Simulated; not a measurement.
# Yb2Ga4Ru4, r2SCAN: a self-consistent calculation at fixed positions

Program: an electronic-structure code (development build), plane waves with its own PAW datasets. The cell is a known structure type with other elements put in, then strained and with its atoms displaced. It was generated, and needn't be a real material.

## Input

Lengths are in Å, energies in eV and positions fractional. Keys for the starting density, mixing and convergence are left out.

```yaml
crystal:
  lattice:
    - [-3.36139, 4.726847, -0.052127]
    - [3.393464, -0.034736, 5.30205]
    - [3.405575, 4.758489, -0.039213]
  atoms:
    - { symbol: Yb, position: [0.242956, 0.491091, 0.251209] }
    - { symbol: Ga, position: [0.564458, 0.494284, 0.581959] }
    - { symbol: Ga, position: [0.926858, 0.491513, 0.911816] }
    - { symbol: Ga, position: [0.312853, 0.000788, 0.318405] }
    - { symbol: Ga, position: [0.690501, 0.005556, 0.687235] }
    - { symbol: Yb, position: [0.030734, 0.002854, 0.981617] }
    - { symbol: Ru, position: [0.888262, 0.757094, 0.616182] }
    - { symbol: Ru, position: [0.628448, 0.24992, 0.873426] }
    - { symbol: Ru, position: [0.367724, 0.73139, 0.621599] }
    - { symbol: Ru, position: [0.649393, 0.285077, 0.370528] }
kpoints:
  mp_grid: { grid: [4, 4, 4], shift: [0.5, 0.0, 0.5] }
magnetization:
  spin_polarized: false
scf:
  occupations: { method: fermi_dirac }
  lower_state_search: standard
hamiltonian:
  pseudopotentials: { kind: paw }
  xc: r2scan
basis:
  ecutwfc: 500
```

## Result

- Free energy: -66331.4869 eV per cell, -6633.1487 eV per atom (its zero depends on the PAW datasets)
- Energy extrapolated to zero smearing: -66331.2790 eV per cell
- Valence electrons: 164
- k-points at the start of the run: 32
- Spin: not polarised

Electrons near each atom are the smooth valence density's integral over a sphere (radii in Å: Yb 1.40, Ga 1.40, Ru 1.40). The spheres may overlap, only waves up to 11 Å⁻¹ are summed, and the values aren't ionic charges.

| Atom | Electrons |
|---|---|
| Yb 1 | 21.99 |
| Ga 2 | 13.81 |
| Ga 3 | 13.89 |
| Ga 4 | 13.29 |
| Ga 5 | 13.17 |
| Yb 6 | 21.95 |
| Ru 7 | 16.00 |
| Ru 8 | 16.13 |
| Ru 9 | 15.78 |
| Ru 10 | 15.74 |

Long-wave Fourier components of the smooth valence density, as its integral over the cell times exp(-iG·r), in electrons:

| h k l | d, Å | Re | Im |
|---|---|---|---|
| 0 1 0 | 5.295 | -3.88 | -2.79 |
| 0 0 1 | 4.920 | -8.38 | 11.4 |
| 1 -1 0 | 4.898 | -6.53 | -11.3 |
| 0 1 1 | 4.888 | -3.81 | -7.20 |
| 1 0 0 | 4.842 | -3.53 | 4.19 |
| 1 0 1 | 4.742 | -3.09 | -1.51 |
| 1 -1 1 | 3.567 | 8.76 | -1.38 |
| 1 1 1 | 3.499 | 3.91 | 0.12 |
| 1 -1 -1 | 3.383 | -0.64 | -2.94 |
| 1 -2 0 | 2.988 | 24.7 | -25.0 |
| 0 1 -1 | 2.987 | 24.6 | -24.9 |
| 0 2 1 | 2.965 | 27.3 | -20.5 |
| 1 1 0 | 2.949 | 26.0 | 17.8 |
| 1 -2 -1 | 2.856 | 62.4 | -5.98 |

This state isn't known to be the ground state.
